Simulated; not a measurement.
# Lu2P2O8, r2SCAN: a self-consistent calculation at fixed positions

Program: an electronic-structure code (development build), plane waves with its own PAW datasets. The cell is strained, with displaced atoms. It was generated, and needn't be a real material.

## Input

Lengths are in Å, energies in eV and positions fractional. Keys for the starting density, mixing and convergence are left out.

```yaml
crystal:
  lattice:
    - [-3.443948, 3.487984, 2.990448]
    - [3.433528, -3.50349, 2.99624]
    - [3.399504, 3.459046, -3.008108]
  atoms:
    - { symbol: Lu, position: [0.86379, 0.122186, 0.744038] }
    - { symbol: Lu, position: [0.1536, 0.902796, 0.279932] }
    - { symbol: P, position: [0.619244, 0.372792, 0.236163] }
    - { symbol: P, position: [0.377196, 0.640197, 0.769334] }
    - { symbol: O, position: [0.630831, 0.204414, 0.411806] }
    - { symbol: O, position: [0.255393, 0.319196, 0.5934] }
    - { symbol: O, position: [0.285545, 0.209306, 0.061968] }
    - { symbol: O, position: [0.221102, 0.659476, 0.927086] }
    - { symbol: O, position: [0.368559, 0.775411, 0.578597] }
    - { symbol: O, position: [0.78569, 0.34077, 0.059544] }
    - { symbol: O, position: [0.693529, 0.76909, 0.912333] }
    - { symbol: O, position: [0.775429, 0.712308, 0.435932] }
kpoints:
  mp_grid: { grid: [4, 4, 4], shift: [0.5, 0.0, 0.0] }
magnetization:
  spin_polarized: false
scf:
  occupations: { method: gaussian, width: 0.2481 }
  lower_state_search: "off"
hamiltonian:
  pseudopotentials: { kind: paw }
  xc: r2scan
basis:
  ecutwfc: 500
```

## Result

- Free energy: -35571.2376 eV per cell, -2964.2698 eV per atom (its zero depends on the PAW datasets)
- Energy extrapolated to zero smearing: -35571.2376 eV per cell
- Valence electrons: 108
- k-points at the start of the run: 32
- Spin: not polarised

Electrons near each atom are the smooth valence density's integral over a sphere (radii in Å: Lu 1.40, P 1.39, O 0.95). The spheres may overlap, only waves up to 11 Å⁻¹ are summed, and the values aren't ionic charges.

| Atom | Electrons |
|---|---|
| Lu 1 | 22.89 |
| Lu 2 | 22.81 |
| P 3 | 9.09 |
| P 4 | 11.07 |
| O 5 | 5.93 |
| O 6 | 6.00 |
| O 7 | 5.95 |
| O 8 | 6.05 |
| O 9 | 6.01 |
| O 10 | 5.91 |
| O 11 | 6.03 |
| O 12 | 5.91 |

Long-wave Fourier components of the smooth valence density, as its integral over the cell times exp(-iG·r), in electrons:

| h k l | d, Å | Re | Im |
|---|---|---|---|
| 1 -1 0 | 4.903 | -1.20 | 0.84 |
| 0 0 1 | 4.840 | -3.43 | 2.24 |
| 0 1 -1 | 4.546 | -19.2 | 0.18 |
| 1 0 0 | 4.523 | 13.4 | -1.76 |
| 1 0 -1 | 4.511 | 21.4 | 0.66 |
| 0 1 0 | 4.495 | 22.8 | -1.64 |
| 1 -1 1 | 3.473 | -49.3 | 2.74 |
| 1 -1 -1 | 3.416 | 46.5 | 2.03 |
| 1 1 -1 | 2.993 | 4.36 | -2.44 |
| 1 -2 1 | 2.765 | -12.5 | 0.31 |
| 2 -1 0 | 2.758 | -17.3 | -0.36 |
| 0 1 -2 | 2.746 | -9.10 | -1.91 |
| 2 -1 -1 | 2.741 | 9.90 | 1.05 |
| 1 -2 0 | 2.739 | -10.6 | -3.41 |

This state isn't known to be the ground state.
